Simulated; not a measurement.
# Eu2F4, PBE: a self-consistent calculation at fixed positions

Program: an electronic-structure code (development build), plane waves with its own PAW datasets. The cell is a known structure type with other elements put in, at an estimated volume. It was generated, and needn't be a real material.

## Input

Lengths are in Å, energies in eV and positions fractional. Keys for the starting density, mixing and convergence are left out.

```yaml
crystal:
  lattice:
    - [2.95284869, 2.95284869, 0.0]
    - [-2.95284869, 2.95284869, 0.0]
    - [0.0, 0.0, 5.90569738]
  atoms:
    - { symbol: Eu, position: [0.0, 0.0, 0.0], spin: 7.0 }
    - { symbol: Eu, position: [0.5, 0.5, 0.5], spin: 7.0 }
    - { symbol: F, position: [0.5, 0.0, 0.25] }
    - { symbol: F, position: [0.0, 0.5, 0.75] }
    - { symbol: F, position: [0.5, 0.0, 0.75] }
    - { symbol: F, position: [0.0, 0.5, 0.25] }
kpoints:
  mp_grid: { grid: [4, 4, 3], shift: [0.5, 0.5, 0.5] }
magnetization:
  spin_polarized: true
scf:
  occupations: { method: fermi_dirac, width: 0.041 }
hamiltonian:
  pseudopotentials: { kind: paw }
  xc: pbe
basis:
  ecutwfc: 420
```

## Result

- Free energy: -20777.8907 eV per cell, -3462.9818 eV per atom (its zero depends on the PAW datasets)
- Energy extrapolated to zero smearing: -20777.8901 eV per cell
- Valence electrons: 62
- k-points at the start of the run: 6
- Spin: collinear
- Total spin moment of the cell: about 14.0 μB

Electrons near each atom are the smooth valence density's integral over a sphere (radii in Å: Eu 1.40, F 0.96). The spheres may overlap, only waves up to 11 Å⁻¹ are summed, and the values aren't ionic charges. The spin moments are the program's own, from other spheres that don't overlap.

| Atom | Electrons | Spin moment, μB |
|---|---|---|
| Eu 1 | 14.83 | 6.76 |
| Eu 2 | 14.83 | 6.76 |
| F 3 | 6.71 | 0.00 |
| F 4 | 6.71 | 0.00 |
| F 5 | 6.71 | 0.00 |
| F 6 | 6.71 | 0.00 |

Long-wave Fourier components of the smooth valence density, as its integral over the cell times exp(-iG·r), in electrons:

| h k l | d, Å | Re | Im |
|---|---|---|---|
| 0 1 1 | 3.410 | 21.8 | 0.00 |
| 0 1 -1 | 3.410 | 21.8 | 0.00 |
| 1 0 1 | 3.410 | 21.8 | 0.00 |
| 1 0 -1 | 3.410 | 21.8 | 0.00 |
| 0 0 2 | 2.953 | -2.56 | 0.00 |
| 1 1 0 | 2.953 | -2.56 | 0.00 |
| 1 -1 0 | 2.953 | -2.56 | 0.00 |
| 0 2 0 | 2.088 | 29.8 | 0.00 |
| 1 1 2 | 2.088 | 29.8 | 0.00 |
| 1 1 -2 | 2.088 | 29.8 | 0.00 |
| 1 -1 2 | 2.088 | 29.8 | 0.00 |
| 1 -1 -2 | 2.088 | 29.8 | 0.00 |
| 2 0 0 | 2.088 | 29.8 | 0.00 |
| 0 1 3 | 1.781 | 9.90 | 0.00 |

This state isn't known to be the ground state.
